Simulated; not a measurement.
# ZnF6P, r2SCAN: a self-consistent calculation at fixed positions

Program: an electronic-structure code (development build), plane waves with its own PAW datasets. The cell is a known structure type with other elements put in, then strained and with its atoms displaced. It was generated, and needn't be a real material.

## Input

Lengths are in Å, energies in eV and positions fractional. Keys for the starting density, mixing and convergence are left out.

```yaml
crystal:
  lattice:
    - [-0.009724, 3.965447, 3.618236]
    - [3.837287, -0.083702, 3.692214]
    - [3.706057, 3.908195, 0.047528]
  atoms:
    - { symbol: Zn, position: [0.487504, 0.531036, 0.502032] }
    - { symbol: F, position: [0.81007, 0.221148, 0.18277] }
    - { symbol: F, position: [0.222153, 0.768255, 0.198238] }
    - { symbol: F, position: [0.187829, 0.802195, 0.78387] }
    - { symbol: F, position: [0.765624, 0.21415, 0.789937] }
    - { symbol: F, position: [0.238266, 0.192642, 0.784115] }
    - { symbol: F, position: [0.807664, 0.79431, 0.225352] }
    - { symbol: P, position: [0.984223, 0.020905, 0.98969] }
kpoints:
  mp_grid: { grid: [4, 4, 4], shift: [0.5, 0.5, 0.0] }
magnetization:
  spin_polarized: false
scf:
  occupations: { method: fermi_dirac, width: 0.0876 }
  lower_state_search: "off"
hamiltonian:
  pseudopotentials: { kind: paw }
  xc: r2scan
basis:
  ecutwfc: 500
```

## Result

- Free energy: -8942.9828 eV per cell, -1117.8728 eV per atom (its zero depends on the PAW datasets)
- Energy extrapolated to zero smearing: -8942.9602 eV per cell
- Valence electrons: 59
- k-points at the start of the run: 32
- Spin: not polarised

Electrons near each atom are the smooth valence density's integral over a sphere (radii in Å: Zn 1.40, F 0.96, P 1.39). The spheres may overlap, only waves up to 11 Å⁻¹ are summed, and the values aren't ionic charges.

| Atom | Electrons |
|---|---|
| Zn 1 | 11.02 |
| F 2 | 6.96 |
| F 3 | 6.80 |
| F 4 | 6.90 |
| F 5 | 6.82 |
| F 6 | 6.92 |
| F 7 | 7.00 |
| P 8 | 11.92 |

Long-wave Fourier components of the smooth valence density, as its integral over the cell times exp(-iG·r), in electrons:

| h k l | d, Å | Re | Im |
|---|---|---|---|
| 0 1 0 | 4.484 | 2.18 | 1.69 |
| 1 0 0 | 4.363 | 1.86 | -0.90 |
| 1 1 1 | 4.362 | 2.62 | 1.20 |
| 0 0 1 | 4.282 | 2.49 | 0.71 |
| 1 0 1 | 3.977 | 24.6 | -0.63 |
| 0 1 1 | 3.773 | 24.9 | -1.10 |
| 1 1 0 | 3.630 | 24.6 | 0.24 |
| 1 -1 0 | 2.788 | 0.77 | 0.04 |
| 0 1 -1 | 2.689 | 0.76 | -4.24 |
| 1 1 2 | 2.689 | 1.35 | -5.41 |
| 2 1 1 | 2.673 | 1.35 | 0.94 |
| 1 2 1 | 2.660 | 1.36 | 0.31 |
| 1 0 -1 | 2.574 | 1.82 | 2.55 |
| 1 -1 1 | 2.402 | -6.19 | -1.78 |

This state isn't known to be the ground state.
